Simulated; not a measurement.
# O4S4La4Cu4, PBE +U: a self-consistent calculation at fixed positions

Program: an electronic-structure code (development build), plane waves with its own PAW datasets. The cell is strained, with displaced atoms. It was generated, and needn't be a real material.

## Input

Lengths are in Å, energies in eV and positions fractional. Keys for the starting density, mixing and convergence are left out.

```yaml
crystal:
  lattice:
    - [7.71847, 0.193452, -0.069211]
    - [0.096726, 4.203493, 0.013646]
    - [3.785478, 0.12581, 8.476064]
  atoms:
    - { symbol: O, position: [0.117791, 0.741869, 0.998773] }
    - { symbol: O, position: [0.632964, 0.763314, 0.998645] }
    - { symbol: O, position: [0.387486, 0.263308, 0.991569] }
    - { symbol: O, position: [0.865282, 0.257706, 0.012082] }
    - { symbol: S, position: [0.288889, 0.232359, 0.658778] }
    - { symbol: S, position: [0.795069, 0.229748, 0.667391] }
    - { symbol: S, position: [0.201383, 0.742457, 0.336344] }
    - { symbol: S, position: [0.687747, 0.74694, 0.352743] }
    - { symbol: La, position: [0.059196, 0.240404, 0.142919] }
    - { symbol: La, position: [0.550391, 0.25818, 0.149585] }
    - { symbol: La, position: [0.451716, 0.757013, 0.850439] }
    - { symbol: La, position: [0.961691, 0.721187, 0.838427] }
    - { symbol: Cu, position: [0.368603, 0.753035, 0.506476] }
    - { symbol: Cu, position: [0.874673, 0.764699, 0.493837] }
    - { symbol: Cu, position: [0.118702, 0.242059, 0.506907] }
    - { symbol: Cu, position: [0.631503, 0.243988, 0.496217] }
kpoints:
  mp_grid: { grid: [3, 4, 2], shift: [0.0, 0.5, 0.0] }
magnetization:
  spin_polarized: true
scf:
  occupations: { method: fermi_dirac }
hamiltonian:
  pseudopotentials: { kind: paw }
  xc: pbe
  hubbard:
    projectors: all-electron-ortho-atomic
    sites: [{ species: Cu, l: d, u_eff: 2.77 }]
basis:
  ecutwfc: 420
```

## Result

- Free energy: -57400.1152 eV per cell, -3587.5072 eV per atom (its zero depends on the PAW datasets)
- Energy extrapolated to zero smearing: -57400.1152 eV per cell
- Valence electrons: 168
- k-points at the start of the run: 12
- Spin: collinear, with every site's spin moment under 0.01 μB

Electrons near each atom are the smooth valence density's integral over a sphere (radii in Å: O 0.95, S 1.32, La 1.40, Cu 1.40). The spheres may overlap, only waves up to 11 Å⁻¹ are summed, and the values aren't ionic charges.

| Atom | Electrons |
|---|---|
| O 1 | 5.71 |
| O 2 | 5.69 |
| O 3 | 5.72 |
| O 4 | 5.70 |
| S 5 | 5.45 |
| S 6 | 5.41 |
| S 7 | 5.41 |
| S 8 | 5.45 |
| La 9 | 8.29 |
| La 10 | 8.31 |
| La 11 | 8.27 |
| La 12 | 8.24 |
| Cu 13 | 18.65 |
| Cu 14 | 18.62 |
| Cu 15 | 18.64 |
| Cu 16 | 18.59 |

Long-wave Fourier components of the smooth valence density, as the integral over the cell of the density times exp(-iG·r), in electrons:

| h k l | d, Å | Re | Im |
|---|---|---|---|
| 0 0 1 | 8.509 | -39.3 | 1.28 |
| 1 0 0 | 7.071 | 1.10 | 0.36 |
| 1 0 1 | 6.977 | 0.32 | 0.17 |
| 1 0 -1 | 4.609 | -3.38 | -0.70 |
| 1 0 2 | 4.531 | -2.39 | 0.15 |
| 0 0 2 | 4.255 | 72.2 | -1.00 |
| 0 1 0 | 4.200 | 2.64 | -0.08 |
| 2 0 1 | 3.856 | 1.52 | -0.04 |
| 0 1 1 | 3.777 | -10.0 | -0.57 |
| 0 1 -1 | 3.755 | 1.32 | -1.07 |
| 1 1 0 | 3.678 | 1.75 | 0.98 |
| 1 1 1 | 3.675 | -1.05 | -0.78 |
| 1 -1 0 | 3.547 | -1.55 | 0.91 |
| 2 0 0 | 3.536 | 4.50 | -2.17 |

This state isn't known to be the ground state.
